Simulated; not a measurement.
# Ba2Pt2Na2C6, r2SCAN: a self-consistent calculation at fixed positions

Program: an electronic-structure code (development build), plane waves with its own PAW datasets. The cell is a known structure type with other elements put in, at an estimated volume. It was generated, and needn't be a real material.

## Input

Lengths are in Å, energies in eV and positions fractional. Keys for the starting density, mixing and convergence are left out.

```yaml
crystal:
  lattice:
    - [3.069777, 5.317008, 0.0]
    - [-3.069777, 5.317008, 0.0]
    - [0.0, 0.0, 6.152751]
  atoms:
    - { symbol: Ba, position: [0.6667, 0.6666, 0.25] }
    - { symbol: Ba, position: [0.3334, 0.3333, 0.75] }
    - { symbol: Pt, position: [0.3333, 0.3334, 0.25] }
    - { symbol: Pt, position: [0.6666, 0.6667, 0.75] }
    - { symbol: Na, position: [0.0, 0.0, 0.0] }
    - { symbol: Na, position: [0.0, 0.0, 0.5] }
    - { symbol: C, position: [0.1563, 0.1562, 0.25] }
    - { symbol: C, position: [0.8438, 0.3125, 0.75] }
    - { symbol: C, position: [0.6875, 0.1563, 0.25] }
    - { symbol: C, position: [0.8437, 0.8438, 0.75] }
    - { symbol: C, position: [0.1562, 0.6875, 0.25] }
    - { symbol: C, position: [0.3125, 0.8437, 0.75] }
kpoints:
  mp_grid: { grid: [4, 4, 3], shift: [0.0, 0.0, 0.0] }
magnetization:
  spin_polarized: false
scf:
  occupations: { method: fermi_dirac }
  lower_state_search: "off"
hamiltonian:
  pseudopotentials: { kind: paw }
  xc: r2scan
basis:
  ecutwfc: 500
```

## Result

- Free energy: -41474.7982 eV per cell, -3456.2332 eV per atom (its zero depends on the PAW datasets)
- Energy extrapolated to zero smearing: -41474.6876 eV per cell
- Valence electrons: 98
- k-points at the start of the run: 20
- Spin: not polarised

Electrons near each atom are the smooth valence density's integral over a sphere (radii in Å: Ba 1.40, Pt 1.40, Na 1.40, C 1.06). The spheres may overlap, only waves up to 11 Å⁻¹ are summed, and the values aren't ionic charges.

| Atom | Electrons |
|---|---|
| Ba 1 | 7.42 |
| Ba 2 | 7.42 |
| Pt 3 | 17.79 |
| Pt 4 | 17.79 |
| Na 5 | 8.89 |
| Na 6 | 8.89 |
| C 7 | 3.61 |
| C 8 | 3.61 |
| C 9 | 3.61 |
| C 10 | 3.61 |
| C 11 | 3.61 |
| C 12 | 3.61 |

Long-wave Fourier components of the smooth valence density, as its integral over the cell times exp(-iG·r), in electrons:

| h k l | d, Å | Re | Im |
|---|---|---|---|
| 0 1 0 | 5.317 | -0.84 | 0.00 |
| 1 0 0 | 5.317 | -0.84 | 0.00 |
| 1 1 0 | 5.317 | -0.83 | 0.00 |
| 0 1 1 | 4.023 | -18.3 | 0.01 |
| 0 1 -1 | 4.023 | 18.3 | -0.01 |
| 1 0 1 | 4.023 | -18.3 | -0.01 |
| 1 0 -1 | 4.023 | 18.3 | 0.01 |
| 1 1 1 | 4.023 | 18.3 | 0.00 |
| 1 1 -1 | 4.023 | -18.3 | 0.00 |
| 0 0 2 | 3.076 | -30.1 | 0.00 |
| 1 -1 0 | 3.070 | 38.2 | 0.01 |
| 1 2 0 | 3.070 | 38.1 | 0.00 |
| 2 1 0 | 3.070 | 38.1 | 0.00 |
| 0 1 2 | 2.663 | 21.7 | 0.00 |

This state isn't known to be the ground state.
